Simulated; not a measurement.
# Be2B4, HSE06: a self-consistent calculation at fixed positions

Program: an electronic-structure code (development build), plane waves with its own PAW datasets. The cell is a known structure type with other elements put in, then strained and with its atoms displaced. It was generated, and needn't be a real material.

## Input

Lengths are in Å, energies in eV and positions fractional. Keys for the starting density, mixing and convergence are left out.

```yaml
crystal:
  lattice:
    - [4.262199, -0.001537, 0.006279]
    - [-0.000942, 2.612753, 0.006488]
    - [0.005464, 0.009207, 3.720894]
  atoms:
    - { symbol: Be, position: [0.01736, 0.981263, 0.146567] }
    - { symbol: Be, position: [0.486939, 0.48002, 0.8699] }
    - { symbol: B, position: [0.787263, 0.000687, 0.640423] }
    - { symbol: B, position: [0.229918, 0.971396, 0.628274] }
    - { symbol: B, position: [0.311391, 0.487111, 0.375412] }
    - { symbol: B, position: [0.669263, 0.535345, 0.356417] }
kpoints:
  mp_grid: { grid: [3, 4, 3], shift: [0, 0, 0] }
magnetization:
  spin_polarized: false
scf:
  occupations: { method: fermi_dirac, width: 0.0434 }
hamiltonian:
  pseudopotentials: { kind: paw }
  xc: hse06
basis:
  ecutwfc: 420
```

## Result

The hybrid ran on the mesh above. Its free energy and density were then corrected to a 4×7×5 mesh, by adding the change that a PBE run showed between the two meshes.

- Free energy: -806.4276 eV per cell, -134.4046 eV per atom (its zero depends on the PAW datasets)
- Valence electrons: 16
- k-points at the start of the run: 19
- Spin: not polarised

Electrons near each atom are the smooth valence density's integral over a sphere (radii in Å: Be 1.31, B 1.15). The spheres may overlap, only waves up to 11 Å⁻¹ are summed, and the values aren't ionic charges.

| Atom | Electrons |
|---|---|
| Be 1 | 2.63 |
| Be 2 | 2.99 |
| B 3 | 3.19 |
| B 4 | 3.50 |
| B 5 | 3.83 |
| B 6 | 3.52 |

Long-wave Fourier components of the smooth valence density, as its integral over the cell times exp(-iG·r), in electrons:

| h k l | d, Å | Re | Im |
|---|---|---|---|
| 1 0 0 | 4.262 | -1.07 | -0.45 |
| 0 0 1 | 3.721 | -3.76 | -0.08 |
| 1 0 1 | 2.807 | 0.39 | 0.69 |
| 1 0 -1 | 2.799 | 0.43 | -0.20 |
| 0 1 0 | 2.613 | -0.11 | 0.38 |
| 1 -1 0 | 2.228 | 1.46 | 0.05 |
| 1 1 0 | 2.227 | 1.30 | 0.08 |
| 0 1 1 | 2.143 | 0.09 | 1.56 |
| 0 1 -1 | 2.133 | 0.00 | -1.87 |
| 2 0 0 | 2.131 | -1.69 | 0.05 |
| 1 1 1 | 1.916 | -0.33 | -0.08 |
| 1 -1 -1 | 1.914 | -0.44 | 0.31 |
| 1 -1 1 | 1.909 | -0.35 | -0.41 |
| 1 1 -1 | 1.906 | -0.29 | 0.04 |

This state isn't known to be the ground state.
